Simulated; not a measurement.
# GaNi, r2SCAN: a self-consistent calculation at fixed positions

Program: an electronic-structure code (development build), plane waves with its own PAW datasets. The cell is a known structure type with other elements put in, then strained and with its atoms displaced. It was generated, and needn't be a real material.

## Input

Lengths are in Å, energies in eV and positions fractional. Keys for the starting density, mixing and convergence are left out.

```yaml
crystal:
  lattice:
    - [2.857307, -0.018867, 0.010221]
    - [-0.018867, 2.879678, -0.088412]
    - [0.010221, -0.088412, 2.886349]
  atoms:
    - { symbol: Ga, position: [0.52247, 0.487204, 0.504328] }
    - { symbol: Ni, position: [0.019403, 0.0144, 0.002778] }
kpoints:
  mp_grid: { grid: [6, 6, 6], shift: [0.5, 0.0, 0.0] }
magnetization:
  spin_polarized: false
scf:
  occupations: { method: cold, width: 0.0215 }
  lower_state_search: "off"
hamiltonian:
  pseudopotentials: { kind: paw }
  xc: r2scan
basis:
  ecutwfc: 500
```

## Result

- Free energy: -9636.2227 eV per cell, -4818.1113 eV per atom (its zero depends on the PAW datasets)
- Energy extrapolated to zero smearing: -9636.2226 eV per cell
- Valence electrons: 31
- k-points at the start of the run: 108
- Spin: not polarised

Electrons near each atom are the smooth valence density's integral over a sphere (radii in Å: Ga 1.40, Ni 1.38). The spheres may overlap, only waves up to 11 Å⁻¹ are summed, and the values aren't ionic charges.

| Atom | Electrons |
|---|---|
| Ga 1 | 12.41 |
| Ni 2 | 17.95 |

Long-wave Fourier components of the smooth valence density, as its integral over the cell times exp(-iG·r), in electrons:

| h k l | d, Å | Re | Im |
|---|---|---|---|
| 0 0 1 | 2.882 | 4.53 | 0.01 |
| 0 1 0 | 2.875 | 4.49 | -1.94 |
| 1 0 0 | 2.857 | 4.49 | -0.38 |
| 0 1 -1 | 2.101 | 18.0 | -0.03 |
| 1 -1 0 | 2.040 | 17.5 | -1.88 |
| 1 0 1 | 2.036 | 17.5 | -2.65 |
| 1 0 -1 | 2.022 | 17.5 | -1.90 |
| 1 1 0 | 2.014 | 17.2 | -2.65 |
| 0 1 1 | 1.976 | 17.2 | -0.75 |
| 1 -1 1 | 1.704 | 3.17 | 1.05 |
| 1 1 -1 | 1.681 | 2.77 | -1.53 |
| 1 -1 -1 | 1.629 | 2.92 | 1.01 |
| 1 1 1 | 1.622 | 2.59 | -1.45 |
| 0 0 2 | 1.441 | 12.6 | -0.54 |

This state isn't known to be the ground state.
